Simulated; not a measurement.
# CClH3, a composed functional: a self-consistent calculation at fixed positions

Program: an electronic-structure code (development build), plane waves with its own PAW datasets. The system is an isolated atom, molecule or cluster in a periodic box.

## Input

Lengths are in Å, energies in eV and positions fractional. Keys for the starting density, mixing and convergence are left out.

```yaml
crystal:
  lattice:
    - [9.441052, 0.0, 0.0]
    - [0.0, 9.598548, 0.0]
    - [0.0, 0.0, 9.566891]
  atoms:
    - { symbol: C, position: [0.49680772, 0.488387057, 0.496752239] }
    - { symbol: Cl, position: [0.4002941, 0.606274051, 0.395028771] }
    - { symbol: H, position: [0.513678357, 0.523818423, 0.604971229] }
    - { symbol: H, position: [0.447915241, 0.393725949, 0.494312954] }
    - { symbol: H, position: [0.5997059, 0.45715767, 0.45342132] }
kpoints:
  mp_grid: { grid: [1, 1, 1], shift: [0.0, 0.0, 0.0] }
magnetization:
  spin_polarized: false
scf:
  occupations: { method: fermi_dirac }
  lower_state_search: "off"
hamiltonian:
  pseudopotentials: { kind: paw }
  xc: { exchange: { b88: 0.16, rpw86: 0.84 }, correlation: pbe }
basis:
  ecutwfc: 420
```

## Result

- Free energy: -1396.4378 eV per cell, -279.2876 eV per atom (its zero depends on the PAW datasets)
- Energy extrapolated to zero smearing: -1396.4378 eV per cell
- Valence electrons: 14
- k-points at the start of the run: 1
- Spin: not polarised

Electrons near each atom are the smooth valence density's integral over a sphere (radii in Å: C 1.06, Cl 1.28, H 0.66). The spheres may overlap, only waves up to 11 Å⁻¹ are summed, and the values aren't ionic charges.

| Atom | Electrons |
|---|---|
| C 1 | 4.58 |
| Cl 2 | 6.36 |
| H 3 | 0.86 |
| H 4 | 0.98 |
| H 5 | 0.87 |

Long-wave Fourier components of the smooth valence density, as its integral over the cell times exp(-iG·r), in electrons:

| h k l | d, Å | Re | Im |
|---|---|---|---|
| 0 1 0 | 9.598 | -11.5 | 3.18 |
| 0 0 1 | 9.567 | -11.5 | -3.88 |
| 1 0 0 | 9.441 | -11.6 | -3.64 |
| 0 1 1 | 6.776 | 11.8 | 0.67 |
| 0 1 -1 | 6.776 | 7.41 | -4.92 |
| 1 1 0 | 6.731 | 11.8 | 0.31 |
| 1 -1 0 | 6.731 | 7.51 | 4.86 |
| 1 0 1 | 6.720 | 7.61 | 5.51 |
| 1 0 -1 | 6.720 | 11.8 | -0.18 |
| 1 1 1 | 5.505 | -9.85 | -3.69 |
| 1 1 -1 | 5.505 | -9.67 | 2.91 |
| 1 -1 1 | 5.505 | -3.39 | -4.07 |
| 1 -1 -1 | 5.505 | -9.74 | -2.59 |
| 0 2 0 | 4.799 | 6.13 | -3.76 |

This state isn't known to be the ground state.
